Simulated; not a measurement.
# As4KBrO6, PBE: a self-consistent calculation at fixed positions

Program: an electronic-structure code (development build), plane waves with its own PAW datasets. The cell is a known structure type with other elements put in, then strained and with its atoms displaced. It was generated, and needn't be a real material.

## Input

Lengths are in Å, energies in eV and positions fractional. Keys for the starting density, mixing and convergence are left out.

```yaml
crystal:
  lattice:
    - [5.167143, -0.074479, 0.038836]
    - [-2.648072, 4.653099, -0.017773]
    - [0.065757, 0.003215, 8.857164]
  atoms:
    - { symbol: As, position: [0.344934, 0.670443, 0.295038] }
    - { symbol: As, position: [0.65377, 0.326425, 0.29047] }
    - { symbol: As, position: [0.331626, 0.668739, 0.706437] }
    - { symbol: As, position: [0.677018, 0.344425, 0.710181] }
    - { symbol: K, position: [0.996291, 0.000712, 0.997879] }
    - { symbol: Br, position: [0.001953, 0.006349, 0.502999] }
    - { symbol: O, position: [0.502228, 0.502525, 0.191313] }
    - { symbol: O, position: [0.997455, 0.506304, 0.189191] }
    - { symbol: O, position: [0.500632, 0.010446, 0.181695] }
    - { symbol: O, position: [0.50401, 0.501584, 0.806961] }
    - { symbol: O, position: [0.488721, 0.000217, 0.815152] }
    - { symbol: O, position: [0.995163, 0.502285, 0.816772] }
kpoints:
  mp_grid: { grid: [4, 4, 2], shift: [0.5, 0.5, 0.5] }
magnetization:
  spin_polarized: false
scf:
  occupations: { method: fermi_dirac }
  lower_state_search: "off"
hamiltonian:
  pseudopotentials: { kind: paw }
  xc: pbe
basis:
  ecutwfc: 420
```

## Result

- Free energy: -27150.2648 eV per cell, -2262.5221 eV per atom (its zero depends on the PAW datasets)
- Energy extrapolated to zero smearing: -27150.2648 eV per cell
- Valence electrons: 112
- k-points at the start of the run: 16
- Spin: not polarised

Electrons near each atom are the smooth valence density's integral over a sphere (radii in Å: As 1.40, K 1.40, Br 1.40, O 0.95). The spheres may overlap, only waves up to 11 Å⁻¹ are summed, and the values aren't ionic charges.

| Atom | Electrons |
|---|---|
| As 1 | 15.05 |
| As 2 | 15.48 |
| As 3 | 15.12 |
| As 4 | 15.49 |
| K 5 | 7.78 |
| Br 6 | 6.04 |
| O 7 | 5.88 |
| O 8 | 5.81 |
| O 9 | 5.79 |
| O 10 | 5.86 |
| O 11 | 5.77 |
| O 12 | 5.88 |

Long-wave Fourier components of the smooth valence density, as its integral over the cell times exp(-iG·r), in electrons:

| h k l | d, Å | Re | Im |
|---|---|---|---|
| 0 0 1 | 8.856 | 0.42 | 0.26 |
| 0 1 0 | 4.614 | -23.2 | 0.22 |
| 1 -1 0 | 4.563 | -22.7 | -1.16 |
| 1 0 0 | 4.454 | -24.0 | 0.47 |
| 0 0 2 | 4.428 | -51.7 | 0.31 |
| 0 1 1 | 4.094 | 3.81 | -1.35 |
| 0 1 -1 | 4.090 | 5.32 | 0.52 |
| 1 -1 1 | 4.077 | 3.62 | -1.72 |
| 1 -1 -1 | 4.035 | 3.10 | -0.09 |
| 1 0 1 | 4.000 | 4.39 | 2.80 |
| 1 0 -1 | 3.958 | 4.56 | -1.55 |
| 1 -1 2 | 3.198 | 31.1 | 1.83 |
| 0 1 2 | 3.197 | 33.2 | 0.16 |
| 0 1 -2 | 3.193 | 33.1 | -0.23 |

This state isn't known to be the ground state.
